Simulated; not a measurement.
# BW2P2, a composed functional: a self-consistent calculation at fixed positions

Program: an electronic-structure code (development build), plane waves with its own PAW datasets. The cell is a known structure type with other elements put in, at an estimated volume. It was generated, and needn't be a real material.

## Input

Lengths are in Å, energies in eV and positions fractional. Keys for the starting density, mixing and convergence are left out.

```yaml
crystal:
  lattice:
    - [0.0, 3.53629808, 0.0]
    - [3.53629808, 0.0, 0.0]
    - [1.76814904, 1.76814904, -5.67467516]
  atoms:
    - { symbol: B, position: [0.0, 0.0, 0.0] }
    - { symbol: W, position: [0.34759, 0.34759, 0.30482] }
    - { symbol: W, position: [0.65241, 0.65241, 0.69518] }
    - { symbol: P, position: [0.13816, 0.13816, 0.72368] }
    - { symbol: P, position: [0.86184, 0.86184, 0.27632] }
kpoints:
  mp_grid: { grid: [5, 5, 3], shift: [0.5, 0.5, 0.5] }
magnetization:
  spin_polarized: false
scf:
  occupations: { method: fermi_dirac, width: 0.1474 }
  lower_state_search: "off"
hamiltonian:
  pseudopotentials: { kind: paw }
  xc: { exchange: { rpbe: 0.13, b88: 0.87 }, correlation: pbe }
basis:
  ecutwfc: 420
```

## Result

- Free energy: -22505.4554 eV per cell, -4501.0911 eV per atom (its zero depends on the PAW datasets)
- Energy extrapolated to zero smearing: -22505.2934 eV per cell
- Valence electrons: 41
- k-points at the start of the run: 24
- Spin: not polarised

Electrons near each atom are the smooth valence density's integral over a sphere (radii in Å: B 1.15, W 1.40, P 1.39). The spheres may overlap, only waves up to 11 Å⁻¹ are summed, and the values aren't ionic charges.

| Atom | Electrons |
|---|---|
| B 1 | 3.76 |
| W 2 | 12.50 |
| W 3 | 12.50 |
| P 4 | 5.85 |
| P 5 | 5.85 |

Long-wave Fourier components of the smooth valence density, as its integral over the cell times exp(-iG·r), in electrons:

| h k l | d, Å | Re | Im |
|---|---|---|---|
| 0 0 1 | 5.675 | -6.55 | 0.00 |
| 0 1 0 | 3.376 | -4.89 | 0.00 |
| 0 1 1 | 3.376 | -4.89 | 0.00 |
| 1 0 0 | 3.376 | -4.89 | 0.00 |
| 1 0 1 | 3.376 | -4.89 | 0.00 |
| 0 0 2 | 2.837 | -12.2 | 0.00 |
| 0 1 2 | 2.583 | 10.7 | 0.00 |
| 0 1 -1 | 2.583 | 10.7 | 0.00 |
| 1 0 2 | 2.583 | 10.7 | 0.00 |
| 1 0 -1 | 2.583 | 10.7 | 0.00 |
| 1 1 1 | 2.501 | 14.8 | 0.00 |
| 1 -1 0 | 2.501 | 14.8 | 0.00 |
| 1 1 0 | 2.288 | -2.81 | 0.00 |
| 1 1 2 | 2.288 | -2.80 | 0.00 |

This state isn't known to be the ground state.
